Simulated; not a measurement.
# La2Ge4B2Li, a composed functional: a self-consistent calculation at fixed positions

Program: an electronic-structure code (development build), plane waves with its own PAW datasets. The cell is a known structure type with other elements put in, then strained and with its atoms displaced. It was generated, and needn't be a real material.

## Input

Lengths are in Å, energies in eV and positions fractional. Keys for the starting density, mixing and convergence are left out.

```yaml
crystal:
  lattice:
    - [3.8698, 0.088661, 0.038285]
    - [1.70965, -9.926309, -0.182999]
    - [-0.040355, -0.083868, -4.186204]
  atoms:
    - { symbol: La, position: [0.131233, 0.668977, 0.955419] }
    - { symbol: La, position: [0.800393, 0.346717, 0.034657] }
    - { symbol: Ge, position: [0.023051, 0.897405, 0.541258] }
    - { symbol: Ge, position: [0.953289, 0.087657, 0.499543] }
    - { symbol: Ge, position: [0.453873, 0.102331, 0.963022] }
    - { symbol: Ge, position: [0.53994, 0.898801, 0.973508] }
    - { symbol: B, position: [0.266434, 0.427107, 0.516881] }
    - { symbol: B, position: [0.720831, 0.564223, 0.523484] }
    - { symbol: Li, position: [0.968535, 0.986683, 0.084812] }
kpoints:
  mp_grid: { grid: [5, 2, 4], shift: [0.0, 0.0, 0.5] }
magnetization:
  spin_polarized: false
scf:
  occupations: { method: fermi_dirac }
  lower_state_search: "off"
hamiltonian:
  pseudopotentials: { kind: paw }
  xc: { exchange: r2scan, correlation: pbe }
basis:
  ecutwfc: 500
```

## Result

- Free energy: -30248.7349 eV per cell, -3360.9705 eV per atom (its zero depends on the PAW datasets)
- Energy extrapolated to zero smearing: -30248.6486 eV per cell
- Valence electrons: 87
- k-points at the start of the run: 20
- Spin: not polarised

Electrons near each atom are the smooth valence density's integral over a sphere (radii in Å: La 1.40, Ge 1.40, B 1.15, Li 1.40). The spheres may overlap, only waves up to 11 Å⁻¹ are summed, and the values aren't ionic charges.

| Atom | Electrons |
|---|---|
| La 1 | 8.26 |
| La 2 | 8.21 |
| Ge 3 | 13.88 |
| Ge 4 | 13.71 |
| Ge 5 | 13.50 |
| Ge 6 | 13.65 |
| B 7 | 2.32 |
| B 8 | 2.34 |
| Li 9 | 4.84 |

Long-wave Fourier components of the smooth valence density, as its integral over the cell times exp(-iG·r), in electrons:

| h k l | d, Å | Re | Im |
|---|---|---|---|
| 0 1 0 | 9.957 | 31.0 | 1.59 |
| 0 2 0 | 4.979 | 14.5 | 1.98 |
| 0 0 1 | 4.183 | 9.92 | 7.05 |
| 0 1 1 | 3.912 | -4.84 | 3.93 |
| 1 0 0 | 3.828 | 7.46 | 2.83 |
| 0 1 -1 | 3.803 | 2.54 | -4.13 |
| 1 1 0 | 3.764 | 5.91 | 3.55 |
| 1 -1 0 | 3.408 | -3.92 | -2.21 |
| 0 3 0 | 3.319 | -1.30 | -1.49 |
| 1 2 0 | 3.277 | -4.60 | 1.70 |
| 0 2 1 | 3.267 | -5.36 | 1.09 |
| 0 2 -1 | 3.142 | -5.58 | -0.45 |
| 1 0 -1 | 2.861 | -32.8 | 1.21 |
| 1 -2 0 | 2.839 | 6.03 | 1.27 |

This state isn't known to be the ground state.
